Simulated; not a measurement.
# Ga4Au4Ca4, PBE: a self-consistent calculation at fixed positions

Program: an electronic-structure code (development build), plane waves with its own PAW datasets. The cell is strained, with displaced atoms. It was generated, and needn't be a real material.

## Input

Lengths are in Å, energies in eV and positions fractional. Keys for the starting density, mixing and convergence are left out.

```yaml
crystal:
  lattice:
    - [7.407053, 0.048494, -0.009944]
    - [0.030247, 4.656988, 0.001861]
    - [-0.01056, 0.003169, 7.848327]
  atoms:
    - { symbol: Ga, position: [0.223471, 0.267018, 0.06693] }
    - { symbol: Ga, position: [0.305228, 0.759868, 0.55223] }
    - { symbol: Ga, position: [0.711015, 0.301266, 0.428554] }
    - { symbol: Ga, position: [0.851108, 0.748815, 0.907885] }
    - { symbol: Au, position: [0.312503, 0.234375, 0.423553] }
    - { symbol: Au, position: [0.18467, 0.673807, 0.907511] }
    - { symbol: Au, position: [0.785522, 0.283414, 0.135633] }
    - { symbol: Au, position: [0.689938, 0.746027, 0.596069] }
    - { symbol: Ca, position: [0.997382, 0.233775, 0.715519] }
    - { symbol: Ca, position: [0.519358, 0.766407, 0.180428] }
    - { symbol: Ca, position: [0.50653, 0.258919, 0.788921] }
    - { symbol: Ca, position: [0.964324, 0.751302, 0.301852] }
kpoints:
  mp_grid: { grid: [3, 4, 3], shift: [0.5, 0.0, 0.5] }
magnetization:
  spin_polarized: false
scf:
  occupations: { method: fermi_dirac }
  lower_state_search: "off"
hamiltonian:
  pseudopotentials: { kind: paw }
  xc: pbe
basis:
  ecutwfc: 420
```

## Result

- Free energy: -75003.5576 eV per cell, -6250.2965 eV per atom (its zero depends on the PAW datasets)
- Energy extrapolated to zero smearing: -75003.4533 eV per cell
- Valence electrons: 168
- k-points at the start of the run: 19
- Spin: not polarised

Electrons near each atom are the smooth valence density's integral over a sphere (radii in Å: Ga 1.40, Au 1.40, Ca 1.40). The spheres may overlap, only waves up to 11 Å⁻¹ are summed, and the values aren't ionic charges.

| Atom | Electrons |
|---|---|
| Ga 1 | 12.11 |
| Ga 2 | 12.04 |
| Ga 3 | 12.24 |
| Ga 4 | 12.05 |
| Au 5 | 17.87 |
| Au 6 | 18.02 |
| Au 7 | 17.92 |
| Au 8 | 17.91 |
| Ca 9 | 8.47 |
| Ca 10 | 8.41 |
| Ca 11 | 8.44 |
| Ca 12 | 8.46 |

Long-wave Fourier components of the smooth valence density, as its integral over the cell times exp(-iG·r), in electrons:

| h k l | d, Å | Re | Im |
|---|---|---|---|
| 0 0 1 | 7.848 | -3.83 | -0.56 |
| 1 0 0 | 7.407 | -0.29 | 2.83 |
| 1 0 -1 | 5.394 | 17.0 | -6.71 |
| 1 0 1 | 5.379 | 27.7 | -0.57 |
| 0 1 0 | 4.657 | -12.1 | -0.75 |
| 0 1 1 | 4.006 | -31.0 | 0.56 |
| 0 1 -1 | 4.003 | 16.7 | 1.73 |
| 1 1 0 | 3.966 | -5.28 | 4.23 |
| 0 0 2 | 3.924 | 20.5 | 0.09 |
| 1 -1 0 | 3.919 | -0.50 | -6.53 |
| 2 0 0 | 3.703 | -45.4 | 5.18 |
| 1 1 -1 | 3.541 | 10.5 | 16.2 |
| 1 1 1 | 3.538 | -4.29 | 9.46 |
| 1 -1 -1 | 3.509 | -4.29 | -0.49 |

This state isn't known to be the ground state.
